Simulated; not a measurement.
# NaBeH3, a composed functional: a self-consistent calculation at fixed positions

Program: an electronic-structure code (development build), plane waves with its own PAW datasets. The cell is strained, with displaced atoms. It was generated, and needn't be a real material.

## Input

Lengths are in Å, energies in eV and positions fractional. Keys for the starting density, mixing and convergence are left out.

```yaml
crystal:
  lattice:
    - [3.222597, -0.001435, 0.034619]
    - [-0.001435, 3.381593, 0.000402]
    - [0.034619, 0.000402, 3.341036]
  atoms:
    - { symbol: Na, position: [0.478276, 0.507269, 0.512108] }
    - { symbol: Be, position: [0.986106, 0.980464, 0.035213] }
    - { symbol: H, position: [0.993773, 0.048301, 0.48941] }
    - { symbol: H, position: [0.521542, 0.045816, 0.003419] }
    - { symbol: H, position: [0.989995, 0.466709, 0.995249] }
kpoints:
  mp_grid: { grid: [4, 3, 4], shift: [0, 0, 0] }
magnetization:
  spin_polarized: false
scf:
  occupations: { method: methfessel_paxton, width: 0.1074 }
hamiltonian:
  pseudopotentials: { kind: paw }
  xc: { preset: r2scan0, exx: 0.253 }
basis:
  ecutwfc: 500
```

## Result

The hybrid ran on the mesh above. Its free energy and density were then corrected to a 6×5×5 mesh, by adding the change that an r2SCAN run showed between the two meshes.

- Free energy: -1629.8458 eV per cell, -325.9692 eV per atom (its zero depends on the PAW datasets)
- Valence electrons: 14
- k-points at the start of the run: 26
- Spin: not polarised

Electrons near each atom are the smooth valence density's integral over a sphere (radii in Å: Na 1.40, Be 1.31, H 0.66). The spheres may overlap, only waves up to 11 Å⁻¹ are summed, and the values aren't ionic charges.

| Atom | Electrons |
|---|---|
| Na 1 | 8.44 |
| Be 2 | 2.13 |
| H 3 | 0.72 |
| H 4 | 0.73 |
| H 5 | 0.71 |

Long-wave Fourier components of the smooth valence density, as its integral over the cell times exp(-iG·r), in electrons:

| h k l | d, Å | Re | Im |
|---|---|---|---|
| 0 1 0 | 3.382 | -5.52 | -0.23 |
| 0 0 1 | 3.341 | -5.47 | 0.29 |
| 1 0 0 | 3.222 | -5.39 | -0.67 |
| 0 1 1 | 2.377 | 5.46 | -0.98 |
| 0 1 -1 | 2.376 | 5.53 | 0.25 |
| 1 0 1 | 2.344 | 5.44 | 0.41 |
| 1 -1 0 | 2.334 | 5.32 | 1.30 |
| 1 1 0 | 2.332 | 5.46 | 0.54 |
| 1 0 -1 | 2.295 | 5.23 | 1.46 |
| 1 -1 1 | 1.927 | -6.55 | -0.73 |
| 1 1 1 | 1.926 | -6.55 | 0.06 |
| 1 -1 -1 | 1.900 | -6.34 | -1.35 |
| 1 1 -1 | 1.898 | -6.39 | -0.58 |
| 0 2 0 | 1.691 | 5.55 | -0.69 |

This state isn't known to be the ground state.
